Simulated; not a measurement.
# Ba3MgNb2O9, r2SCAN: a self-consistent calculation at fixed positions

Program: an electronic-structure code (development build), plane waves with its own PAW datasets. The cell matches entry 4000398 of the Crystallography Open Database, at 1.007 times its volume per atom.

## Input

Lengths are in Å, energies in eV and positions fractional. Keys for the starting density, mixing and convergence are left out.

```yaml
crystal:
  lattice:
    - [5.788924, 0.0, 0.0]
    - [-2.894462, 5.013358, 0.0]
    - [0.0, 0.0, 7.104168]
  atoms:
    - { symbol: Ba, position: [0.33333, 0.66667, 0.66814] }
    - { symbol: Ba, position: [0.66667, 0.33333, 0.33186] }
    - { symbol: Ba, position: [0.0, 0.0, 0.0] }
    - { symbol: Mg, position: [0.0, 0.0, 0.5] }
    - { symbol: Nb, position: [0.33333, 0.66667, 0.17921] }
    - { symbol: Nb, position: [0.66667, 0.33333, 0.82079] }
    - { symbol: O, position: [0.5, 0.0, 0.0] }
    - { symbol: O, position: [0.0, 0.5, 0.0] }
    - { symbol: O, position: [0.5, 0.5, 0.0] }
    - { symbol: O, position: [0.17061, 0.34122, 0.3257] }
    - { symbol: O, position: [0.65878, 0.82939, 0.3257] }
    - { symbol: O, position: [0.17061, 0.82939, 0.3257] }
    - { symbol: O, position: [0.34122, 0.17061, 0.6743] }
    - { symbol: O, position: [0.82939, 0.65878, 0.6743] }
    - { symbol: O, position: [0.82939, 0.17061, 0.6743] }
kpoints:
  mp_grid: { grid: [4, 4, 3], shift: [0.0, 0.0, 0.0] }
magnetization:
  spin_polarized: false
scf:
  occupations: { method: cold, width: 0.2426 }
  lower_state_search: "off"
hamiltonian:
  pseudopotentials: { kind: paw }
  xc: r2scan
basis:
  ecutwfc: 500
```

## Result

- Free energy: -34089.1071 eV per cell, -2272.6071 eV per atom (its zero depends on the PAW datasets)
- Energy extrapolated to zero smearing: -34089.1071 eV per cell
- Valence electrons: 120
- k-points at the start of the run: 9
- Spin: not polarised

Electrons near each atom are the smooth valence density's integral over a sphere (radii in Å: Ba 1.40, Mg 1.40, Nb 1.40, O 0.95). The spheres may overlap, only waves up to 11 Å⁻¹ are summed, and the values aren't ionic charges.

| Atom | Electrons |
|---|---|
| Ba 1 | 7.38 |
| Ba 2 | 7.38 |
| Ba 3 | 7.39 |
| Mg 4 | 9.50 |
| Nb 5 | 11.95 |
| Nb 6 | 11.95 |
| O 7 | 5.75 |
| O 8 | 5.75 |
| O 9 | 5.75 |
| O 10 | 5.76 |
| O 11 | 5.76 |
| O 12 | 5.76 |
| O 13 | 5.76 |
| O 14 | 5.76 |
| O 15 | 5.76 |

Long-wave Fourier components of the smooth valence density, as its integral over the cell times exp(-iG·r), in electrons:

| h k l | d, Å | Re | Im |
|---|---|---|---|
| 0 0 1 | 7.104 | 2.05 | 0.00 |
| 0 1 0 | 5.013 | -2.18 | 0.00 |
| 1 0 0 | 5.013 | -2.18 | 0.00 |
| 1 -1 0 | 5.013 | -2.18 | 0.00 |
| 0 1 1 | 4.096 | 3.06 | 0.00 |
| 0 1 -1 | 4.096 | -24.9 | 0.00 |
| 1 0 1 | 4.096 | -24.9 | 0.00 |
| 1 0 -1 | 4.096 | 3.06 | 0.00 |
| 1 -1 1 | 4.096 | 3.06 | 0.00 |
| 1 -1 -1 | 4.096 | -24.9 | 0.00 |
| 0 0 2 | 3.552 | -4.79 | 0.00 |
| 0 1 2 | 2.898 | 15.9 | 0.00 |
| 0 1 -2 | 2.898 | 2.68 | 0.00 |
| 1 0 2 | 2.898 | 2.68 | 0.00 |

This state isn't known to be the ground state.
